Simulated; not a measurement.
# Ho4Ir6Mo2, r2SCAN: a self-consistent calculation at fixed positions

Program: an electronic-structure code (development build), plane waves with its own PAW datasets. The cell is a stack of two films. It was generated, and needn't be a real material.

## Input

Lengths are in Å, energies in eV and positions fractional. Keys for the starting density, mixing and convergence are left out.

```yaml
crystal:
  lattice:
    - [4.738935, 0.040102, 0.072687]
    - [2.404196, 4.081903, -0.025202]
    - [0.248835, -0.243287, 16.073938]
  atoms:
    - { symbol: Ho, position: [0.501913, 0.391184, 0.076592] }
    - { symbol: Ho, position: [0.828208, 0.722675, 0.217672] }
    - { symbol: Ho, position: [0.187249, 0.055382, 0.359058] }
    - { symbol: Ho, position: [0.501944, 0.394093, 0.501549] }
    - { symbol: Ir, position: [0.643241, 0.833948, 0.700781] }
    - { symbol: Ir, position: [0.979897, 0.68776, 0.882936] }
    - { symbol: Ir, position: [0.133746, 0.83385, 0.699941] }
    - { symbol: Ir, position: [0.984238, 0.169415, 0.882549] }
    - { symbol: Ir, position: [0.633459, 0.342284, 0.698839] }
    - { symbol: Ir, position: [0.465355, 0.154241, 0.879066] }
    - { symbol: Mo, position: [0.1419, 0.316906, 0.699668] }
    - { symbol: Mo, position: [0.459264, 0.678898, 0.881839] }
kpoints:
  mp_grid: { grid: [5, 5, 2], shift: [0.0, 0.0, 0.0] }
magnetization:
  spin_polarized: false
scf:
  occupations: { method: fermi_dirac }
hamiltonian:
  pseudopotentials: { kind: paw }
  xc: r2scan
basis:
  ecutwfc: 500
```

## Result

- Free energy: -126919.7286 eV per cell, -10576.6441 eV per atom (its zero depends on the PAW datasets)
- Energy extrapolated to zero smearing: -126918.7415 eV per cell
- Valence electrons: 214
- k-points at the start of the run: 26
- Spin: not polarised

Electrons near each atom are the smooth valence density's integral over a sphere (radii in Å: Ho 1.40, Ir 1.40, Mo 1.40). The spheres may overlap, only waves up to 11 Å⁻¹ are summed, and the values aren't ionic charges.

| Atom | Electrons |
|---|---|
| Ho 1 | 18.77 |
| Ho 2 | 18.83 |
| Ho 3 | 18.83 |
| Ho 4 | 18.76 |
| Ir 5 | 17.08 |
| Ir 6 | 17.12 |
| Ir 7 | 17.10 |
| Ir 8 | 17.16 |
| Ir 9 | 17.11 |
| Ir 10 | 17.17 |
| Mo 11 | 13.77 |
| Mo 12 | 13.89 |

Long-wave Fourier components of the smooth valence density, as its integral over the cell times exp(-iG·r), in electrons:

| h k l | d, Å | Re | Im |
|---|---|---|---|
| 0 0 1 | 16.063 | 15.9 | 58.2 |
| 0 0 2 | 8.031 | -34.5 | 19.4 |
| 0 0 3 | 5.354 | 0.91 | 0.43 |
| 1 1 0 | 4.123 | 11.7 | 10.5 |
| 1 0 0 | 4.060 | -16.8 | -0.55 |
| 0 1 0 | 4.060 | -6.76 | -8.27 |
| 0 0 4 | 4.016 | -25.6 | 42.7 |
| 1 1 1 | 4.005 | -11.5 | 20.9 |
| 1 1 -1 | 3.983 | -3.13 | 1.43 |
| 1 0 1 | 3.976 | 4.57 | 5.09 |
| 0 1 -1 | 3.965 | -10.9 | 5.17 |
| 0 1 1 | 3.908 | -0.75 | 7.57 |
| 1 0 -1 | 3.898 | 0.44 | 13.9 |
| 1 0 2 | 3.687 | -6.82 | 8.61 |

This state isn't known to be the ground state.
